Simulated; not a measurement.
# Os2Ge2O7, a composed functional: a self-consistent calculation at fixed positions

Program: an electronic-structure code (development build), plane waves with its own PAW datasets. The cell is a known structure type with other elements put in, at an estimated volume. It was generated, and needn't be a real material.

## Input

Lengths are in Å, energies in eV and positions fractional. Keys for the starting density, mixing and convergence are left out.

```yaml
crystal:
  lattice:
    - [3.148259, 4.08808, 0.0]
    - [3.148259, -4.08808, 0.0]
    - [1.001627, 0.0, -4.359355]
  atoms:
    - { symbol: Os, position: [0.30771, 0.69229, 0.0] }
    - { symbol: Os, position: [0.69229, 0.30771, 0.0] }
    - { symbol: Ge, position: [0.2203, 0.2203, 0.5899] }
    - { symbol: Ge, position: [0.7797, 0.7797, 0.4101] }
    - { symbol: O, position: [0.0, 0.0, 0.5] }
    - { symbol: O, position: [0.3902, 0.3902, 0.2823] }
    - { symbol: O, position: [0.6098, 0.6098, 0.7177] }
    - { symbol: O, position: [0.3912, 0.0784, 0.7817] }
    - { symbol: O, position: [0.9216, 0.6088, 0.2183] }
    - { symbol: O, position: [0.6088, 0.9216, 0.2183] }
    - { symbol: O, position: [0.0784, 0.3912, 0.7817] }
kpoints:
  mp_grid: { grid: [4, 4, 4], shift: [0.0, 0.0, 0.0] }
magnetization:
  spin_polarized: false
scf:
  occupations: { method: fermi_dirac, width: 0.0369 }
  lower_state_search: "off"
hamiltonian:
  pseudopotentials: { kind: paw }
  xc: { exchange: { b88: 0.38, pbe: 0.62 }, correlation: vwn5 }
basis:
  ecutwfc: 420
```

## Result

- Free energy: -35658.9908 eV per cell, -3241.7264 eV per atom (its zero depends on the PAW datasets)
- Energy extrapolated to zero smearing: -35658.9701 eV per cell
- Valence electrons: 102
- k-points at the start of the run: 24
- Spin: not polarised

Electrons near each atom are the smooth valence density's integral over a sphere (radii in Å: Os 1.40, Ge 1.40, O 0.95). The spheres may overlap, only waves up to 11 Å⁻¹ are summed, and the values aren't ionic charges.

| Atom | Electrons |
|---|---|
| Os 1 | 15.18 |
| Os 2 | 15.18 |
| Ge 3 | 18.44 |
| Ge 4 | 18.44 |
| O 5 | 6.38 |
| O 6 | 6.13 |
| O 7 | 6.13 |
| O 8 | 6.08 |
| O 9 | 6.08 |
| O 10 | 6.08 |
| O 11 | 6.08 |

Long-wave Fourier components of the smooth valence density, as its integral over the cell times exp(-iG·r), in electrons:

| h k l | d, Å | Re | Im |
|---|---|---|---|
| 0 1 0 | 4.908 | -6.34 | 0.00 |
| 1 0 0 | 4.908 | -6.34 | 0.00 |
| 0 0 1 | 4.359 | 1.46 | 0.00 |
| 1 -1 0 | 4.088 | 12.3 | 0.00 |
| 0 1 1 | 3.595 | 1.48 | 0.00 |
| 1 0 1 | 3.595 | 1.48 | 0.00 |
| 1 1 0 | 3.068 | -10.9 | 0.00 |
| 0 1 -1 | 3.003 | -26.5 | 0.00 |
| 1 0 -1 | 3.003 | -26.5 | 0.00 |
| 1 -1 1 | 2.982 | -37.2 | 0.00 |
| 1 -1 -1 | 2.982 | -37.2 | 0.00 |
| 1 1 1 | 2.824 | 38.5 | 0.00 |
| 1 -2 0 | 2.491 | 12.7 | 0.00 |
| 2 -1 0 | 2.491 | 12.7 | 0.00 |

This state isn't known to be the ground state.
